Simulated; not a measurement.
# NGeCa3, a composed functional: a self-consistent calculation at fixed positions

Program: an electronic-structure code (development build), plane waves with its own PAW datasets. The cell is strained, with displaced atoms. It was generated, and needn't be a real material.

## Input

Lengths are in Å, energies in eV and positions fractional. Keys for the starting density, mixing and convergence are left out.

```yaml
crystal:
  lattice:
    - [4.751524, 0.012383, 0.061664]
    - [0.012383, 4.808829, 0.010104]
    - [0.061664, 0.010104, 4.65347]
  atoms:
    - { symbol: "N", position: [0.470081, 0.513032, 0.488192] }
    - { symbol: Ge, position: [0.015846, 0.005474, 0.99286] }
    - { symbol: Ca, position: [0.055062, 0.513835, 0.500709] }
    - { symbol: Ca, position: [0.505138, 0.981078, 0.496318] }
    - { symbol: Ca, position: [0.458079, 0.498435, 0.030834] }
kpoints:
  mp_grid: { grid: [2, 2, 2], shift: [0, 0, 0] }
magnetization:
  spin_polarized: false
scf:
  occupations: { method: gaussian, width: 0.1837 }
hamiltonian:
  pseudopotentials: { kind: paw }
  xc: { preset: r2scan0, exx: 0.243 }
basis:
  ecutwfc: 500
```

## Result

The hybrid ran on the mesh above. Its free energy and density were then corrected to a 4×4×4 mesh, by adding the change that an r2SCAN run showed between the two meshes.

- Free energy: -10153.8130 eV per cell, -2030.7626 eV per atom (its zero depends on the PAW datasets)
- Valence electrons: 49
- k-points at the start of the run: 8
- Spin: not polarised

Electrons near each atom are the smooth valence density's integral over a sphere (radii in Å: N 1.02, Ge 1.40, Ca 1.40). The spheres may overlap, only waves up to 11 Å⁻¹ are summed, and the values aren't ionic charges.

| Atom | Electrons |
|---|---|
| N 1 | 4.99 |
| Ge 2 | 12.81 |
| Ca 3 | 8.84 |
| Ca 4 | 8.54 |
| Ca 5 | 8.68 |

Long-wave Fourier components of the smooth valence density, as its integral over the cell times exp(-iG·r), in electrons:

| h k l | d, Å | Re | Im |
|---|---|---|---|
| 0 1 0 | 4.809 | -0.31 | 1.46 |
| 1 0 0 | 4.750 | -0.36 | -6.36 |
| 0 0 1 | 4.652 | -0.33 | -1.39 |
| 1 1 0 | 3.388 | 8.46 | 2.75 |
| 1 -1 0 | 3.371 | 8.10 | 4.43 |
| 1 0 1 | 3.368 | 8.42 | 2.10 |
| 0 1 1 | 3.351 | 8.39 | -0.23 |
| 0 1 -1 | 3.337 | 8.28 | -3.76 |
| 1 0 -1 | 3.281 | 8.87 | -2.00 |
| 1 1 1 | 2.767 | 21.0 | -2.65 |
| 1 -1 1 | 2.750 | 21.4 | -3.03 |
| 1 1 -1 | 2.711 | 20.0 | -1.21 |
| 1 -1 -1 | 2.709 | 20.4 | -1.60 |
| 0 2 0 | 2.404 | 24.6 | -0.72 |

This state isn't known to be the ground state.
